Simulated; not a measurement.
# Dy2O2Pt2, PBEsol +U with spin-orbit coupling: a self-consistent calculation at fixed positions

Program: an electronic-structure code (development build), plane waves with its own PAW datasets. The cell is a known structure type with other elements put in, at an estimated volume. It was generated, and needn't be a real material.

## Input

Lengths are in Å, energies in eV and positions fractional. Keys for the starting density, mixing and convergence are left out.

```yaml
crystal:
  lattice:
    - [3.517173, 0.0, 0.0]
    - [0.0, 3.517173, 0.0]
    - [0.0, 0.0, 7.886524]
  atoms:
    - { symbol: Dy, position: [0.0, 0.5, 0.131] }
    - { symbol: Dy, position: [0.5, 0.0, 0.869] }
    - { symbol: O, position: [0.0, 0.0, 0.0] }
    - { symbol: O, position: [0.5, 0.5, 0.0] }
    - { symbol: Pt, position: [0.0, 0.5, 0.672] }
    - { symbol: Pt, position: [0.5, 0.0, 0.328] }
kpoints:
  mp_grid: { grid: [5, 5, 3], shift: [0.0, 0.0, 0.5] }
magnetization:
  noncollinear: true
  spin_orbit: true
scf:
  occupations: { method: fermi_dirac }
hamiltonian:
  pseudopotentials: { kind: paw_fr }
  xc: pbesol
  hubbard:
    projectors: all-electron-ortho-atomic
    sites: [{ species: Pt, l: d, u_eff: 7.68 }]
basis:
  ecutwfc: 420
```

## Result

- Free energy: -46965.4609 eV per cell, -7827.5768 eV per atom (its zero depends on the PAW datasets)
- Energy extrapolated to zero smearing: -46965.0833 eV per cell
- Valence electrons: 88
- k-points at the start of the run: 12
- Spin: spinor wavefunctions, with every site's spin moment under 0.01 μB

Electrons near each atom are the smooth valence density's integral over a sphere (radii in Å: Dy 1.40, O 0.95, Pt 1.40). The spheres may overlap, only waves up to 11 Å⁻¹ are summed, and the values aren't ionic charges.

| Atom | Electrons |
|---|---|
| Dy 1 | 18.65 |
| Dy 2 | 18.65 |
| O 3 | 5.92 |
| O 4 | 5.92 |
| Pt 5 | 16.92 |
| Pt 6 | 16.92 |

Eigenvalues of the Hubbard occupation matrices (spin and orbital together):

- Pt 5 5d: 0.92 0.92 0.95 0.95 0.95 0.95 0.96 0.96 0.97 0.97
- Pt 6 5d: 0.92 0.92 0.95 0.95 0.95 0.95 0.96 0.96 0.97 0.97

Long-wave Fourier components of the smooth valence density, as its integral over the cell times exp(-iG·r), in electrons:

| h k l | d, Å | Re | Im |
|---|---|---|---|
| 0 0 1 | 7.886 | 20.7 | 0.00 |
| 0 0 2 | 3.943 | -7.02 | 0.00 |
| 0 1 1 | 3.212 | 0.00 | -1.27 |
| 0 1 -1 | 3.212 | 0.00 | 1.27 |
| 1 0 1 | 3.212 | 0.00 | 1.27 |
| 1 0 -1 | 3.212 | 0.00 | -1.27 |
| 0 0 3 | 2.629 | 9.31 | 0.00 |
| 0 1 2 | 2.625 | 0.00 | 38.5 |
| 0 1 -2 | 2.625 | 0.00 | -38.5 |
| 1 0 2 | 2.625 | 0.00 | -38.5 |
| 1 0 -2 | 2.625 | 0.00 | 38.5 |
| 1 1 0 | 2.487 | -31.7 | 0.00 |
| 1 -1 0 | 2.487 | -31.7 | 0.00 |
| 1 1 1 | 2.372 | 1.25 | 0.00 |

A later search on this cell and these settings reached a lower state, so the state above isn't the ground state. An open f shell has many self-consistent states, and a run often ends in a higher one.
